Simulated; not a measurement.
# O6CdV2, PBEsol +U: a self-consistent calculation at fixed positions

Program: an electronic-structure code (development build), plane waves with its own PAW datasets. The cell matches entry 1527174 of the Crystallography Open Database, at 1.013 times its volume per atom.

## Input

Lengths are in Å, energies in eV and positions fractional. Keys for the starting density, mixing and convergence are left out.

```yaml
crystal:
  lattice:
    - [0.0, 3.583906, 0.0]
    - [4.700361, -1.791953, 0.0]
    - [2.626407, 0.0, -6.500591]
  atoms:
    - { symbol: O, position: [0.306, 0.612, 0.5623] }
    - { symbol: O, position: [0.694, 0.388, 0.4377] }
    - { symbol: Cd, position: [0.0, 0.0, 0.0] }
    - { symbol: V, position: [0.188, 0.376, 0.3603] }
    - { symbol: V, position: [0.812, 0.624, 0.6397] }
    - { symbol: O, position: [0.331, 0.662, 0.1265] }
    - { symbol: O, position: [0.669, 0.338, 0.8735] }
    - { symbol: O, position: [0.027, 0.054, 0.3024] }
    - { symbol: O, position: [0.973, 0.946, 0.6976] }
kpoints:
  mp_grid: { grid: [5, 4, 3], shift: [0.5, 0.0, 0.5] }
magnetization:
  spin_polarized: true
  magnetic_field: 26.4
scf:
  occupations: { method: fermi_dirac }
hamiltonian:
  pseudopotentials: { kind: paw }
  xc: pbesol
  hubbard:
    projectors: all-electron-ortho-atomic
    sites: [{ species: V, l: d, u: 6.67, j: 0.88 }]
basis:
  ecutwfc: 420
```

## Result

- Free energy: -17310.9198 eV per cell, -1923.4355 eV per atom (its zero depends on the PAW datasets)
- Energy extrapolated to zero smearing: -17310.9198 eV per cell
- Valence electrons: 82
- k-points at the start of the run: 31
- Spin: collinear, with every site's spin moment under 0.01 μB

Electrons near each atom are the smooth valence density's integral over a sphere (radii in Å: O 0.95, Cd 1.40, V 1.40). The spheres may overlap, only waves up to 11 Å⁻¹ are summed, and the values aren't ionic charges.

| Atom | Electrons |
|---|---|
| O 1 | 5.75 |
| O 2 | 5.75 |
| Cd 3 | 18.65 |
| V 4 | 14.06 |
| V 5 | 14.06 |
| O 6 | 5.68 |
| O 7 | 5.68 |
| O 8 | 5.68 |
| O 9 | 5.68 |

Long-wave Fourier components of the smooth valence density, as its integral over the cell times exp(-iG·r), in electrons:

| h k l | d, Å | Re | Im |
|---|---|---|---|
| 0 0 1 | 6.501 | -2.75 | 0.00 |
| 0 1 1 | 4.478 | 15.3 | 0.00 |
| 0 1 0 | 4.358 | -1.61 | 0.00 |
| 1 0 0 | 3.315 | 22.2 | 0.00 |
| 1 -1 0 | 3.315 | 22.2 | 0.00 |
| 0 1 2 | 3.254 | 30.3 | 0.00 |
| 0 0 2 | 3.250 | 9.92 | 0.00 |
| 1 0 1 | 3.139 | -9.08 | 0.00 |
| 1 -1 -1 | 3.139 | -9.08 | 0.00 |
| 0 1 -1 | 3.119 | 30.1 | 0.00 |
| 1 0 -1 | 2.796 | 20.8 | 0.00 |
| 1 -1 1 | 2.796 | 20.8 | 0.00 |
| 1 0 2 | 2.506 | 4.53 | 0.00 |
| 1 -1 -2 | 2.506 | 4.53 | 0.00 |

This state isn't known to be the ground state.
